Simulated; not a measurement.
# BiAgCs2BrCl5, PBE: a self-consistent calculation at fixed positions

Program: an electronic-structure code (development build), plane waves with its own PAW datasets. The cell is a crystal's, with a point defect. It was generated, and needn't be a real material.

## Input

Lengths are in Å, energies in eV and positions fractional. Keys for the starting density, mixing and convergence are left out.

```yaml
crystal:
  lattice:
    - [-0.001128, 5.387781, 5.389538]
    - [5.377569, 0.005593, 5.382817]
    - [5.384394, 5.387885, -0.001232]
  atoms:
    - { symbol: Bi, position: [0.000215, 0.99203, 0.021177] }
    - { symbol: Ag, position: [0.482315, 0.501773, 0.521544] }
    - { symbol: Cs, position: [0.766018, 0.737711, 0.725166] }
    - { symbol: Cs, position: [0.276021, 0.227038, 0.242653] }
    - { symbol: Br, position: [0.783187, 0.713701, 0.234402] }
    - { symbol: Cl, position: [0.25202, 0.242815, 0.758178] }
    - { symbol: Cl, position: [0.226872, 0.729903, 0.772818] }
    - { symbol: Cl, position: [0.765678, 0.262381, 0.218084] }
    - { symbol: Cl, position: [0.757317, 0.225795, 0.739801] }
    - { symbol: Cl, position: [0.233072, 0.783796, 0.236235] }
kpoints:
  mp_grid: { grid: [3, 3, 3], shift: [0.0, 0.0, 0.0] }
magnetization:
  spin_polarized: false
scf:
  occupations: { method: fermi_dirac }
  lower_state_search: "off"
hamiltonian:
  pseudopotentials: { kind: paw }
  xc: pbe
basis:
  ecutwfc: 420
```

## Result

- Free energy: -39521.7398 eV per cell, -3952.1740 eV per atom (its zero depends on the PAW datasets)
- Energy extrapolated to zero smearing: -39521.7398 eV per cell
- Valence electrons: 94
- k-points at the start of the run: 14
- Spin: not polarised

Electrons near each atom are the smooth valence density's integral over a sphere (radii in Å: Bi 1.40, Ag 1.40, Cs 1.40, Br 1.40, Cl 1.28). The spheres may overlap, only waves up to 11 Å⁻¹ are summed, and the values aren't ionic charges.

| Atom | Electrons |
|---|---|
| Bi 1 | 12.75 |
| Ag 2 | 17.90 |
| Cs 3 | 6.68 |
| Cs 4 | 6.68 |
| Br 5 | 6.14 |
| Cl 6 | 6.22 |
| Cl 7 | 6.23 |
| Cl 8 | 6.24 |
| Cl 9 | 6.21 |
| Cl 10 | 6.28 |

Long-wave Fourier components of the smooth valence density, as its integral over the cell times exp(-iG·r), in electrons:

| h k l | d, Å | Re | Im |
|---|---|---|---|
| 0 0 1 | 6.221 | -2.24 | 1.12 |
| 1 0 0 | 6.220 | -1.43 | -2.16 |
| 1 1 1 | 6.219 | -6.56 | -0.70 |
| 0 1 0 | 6.210 | -4.28 | 0.26 |
| 1 1 0 | 5.387 | 27.3 | 2.73 |
| 1 0 1 | 5.385 | 27.1 | -3.16 |
| 0 1 1 | 5.381 | 26.7 | -4.34 |
| 2 1 1 | 3.810 | 23.9 | 0.27 |
| 1 0 -1 | 3.810 | 24.0 | 3.46 |
| 1 1 2 | 3.809 | 22.6 | -4.80 |
| 0 1 -1 | 3.807 | 23.8 | 3.57 |
| 1 -1 0 | 3.804 | 22.6 | -3.33 |
| 1 2 1 | 3.804 | 23.9 | -1.37 |
| 2 1 0 | 3.250 | -2.70 | -1.54 |

This state isn't known to be the ground state.
